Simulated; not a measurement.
# Au4Pr8, r2SCAN: a self-consistent calculation at fixed positions

Program: an electronic-structure code (development build), plane waves with its own PAW datasets. The cell matches entry 1510276 of the Crystallography Open Database, at 0.964 times its volume per atom.

## Input

Lengths are in Å, energies in eV and positions fractional. Keys for the starting density, mixing and convergence are left out.

```yaml
crystal:
  lattice:
    - [7.12115368, 0.0, 0.0]
    - [0.0, 4.97789384, 0.0]
    - [0.0, 0.0, 9.13601547]
  atoms:
    - { symbol: Au, position: [0.25, 0.25, 0.111] }
    - { symbol: Au, position: [0.25, 0.75, 0.611] }
    - { symbol: Au, position: [0.75, 0.25, 0.389] }
    - { symbol: Au, position: [0.75, 0.75, 0.889] }
    - { symbol: Pr, position: [0.487, 0.25, 0.817] }
    - { symbol: Pr, position: [0.013, 0.75, 0.317] }
    - { symbol: Pr, position: [0.987, 0.25, 0.683] }
    - { symbol: Pr, position: [0.513, 0.75, 0.183] }
    - { symbol: Pr, position: [0.845, 0.25, 0.067] }
    - { symbol: Pr, position: [0.655, 0.75, 0.567] }
    - { symbol: Pr, position: [0.345, 0.25, 0.433] }
    - { symbol: Pr, position: [0.155, 0.75, 0.933] }
kpoints:
  mp_grid: { grid: [3, 4, 2], shift: [0.0, 0.5, 0.0] }
magnetization:
  spin_polarized: false
scf:
  occupations: { method: fermi_dirac }
hamiltonian:
  pseudopotentials: { kind: paw }
  xc: r2scan
basis:
  ecutwfc: 500
```

## Result

- Free energy: -108239.1948 eV per cell, -9019.9329 eV per atom (its zero depends on the PAW datasets)
- Energy extrapolated to zero smearing: -108237.9781 eV per cell
- Valence electrons: 180
- k-points at the start of the run: 12 (the crystal's symmetry wasn't imposed)
- Spin: not polarised

Electrons near each atom are the smooth valence density's integral over a sphere (radii in Å: Au 1.40, Pr 1.40). The spheres may overlap, only waves up to 11 Å⁻¹ are summed, and the values aren't ionic charges.

| Atom | Electrons |
|---|---|
| Au 1 | 18.00 |
| Au 2 | 18.00 |
| Au 3 | 18.00 |
| Au 4 | 18.00 |
| Pr 5 | 10.42 |
| Pr 6 | 10.42 |
| Pr 7 | 10.42 |
| Pr 8 | 10.42 |
| Pr 9 | 10.52 |
| Pr 10 | 10.52 |
| Pr 11 | 10.52 |
| Pr 12 | 10.52 |

Long-wave Fourier components of the smooth valence density, as its integral over the cell times exp(-iG·r), in electrons:

| h k l | d, Å | Re | Im |
|---|---|---|---|
| 1 0 1 | 5.617 | 4.24 | 0.00 |
| 1 0 -1 | 5.617 | 4.24 | 0.00 |
| 0 0 2 | 4.568 | 10.8 | 0.00 |
| 0 1 1 | 4.371 | -21.7 | 0.00 |
| 0 1 -1 | 4.371 | 21.7 | 0.00 |
| 1 0 2 | 3.845 | -35.2 | 0.00 |
| 1 0 -2 | 3.845 | 35.2 | 0.00 |
| 1 1 1 | 3.725 | -21.5 | 0.00 |
| 1 1 -1 | 3.725 | -21.5 | 0.00 |
| 1 -1 1 | 3.725 | 21.5 | 0.00 |
| 1 -1 -1 | 3.725 | 21.5 | 0.00 |
| 2 0 0 | 3.561 | -36.7 | 0.00 |
| 0 1 2 | 3.366 | 0.00 | 0.02 |
| 0 1 -2 | 3.366 | 0.00 | -0.02 |

This state isn't known to be the ground state.
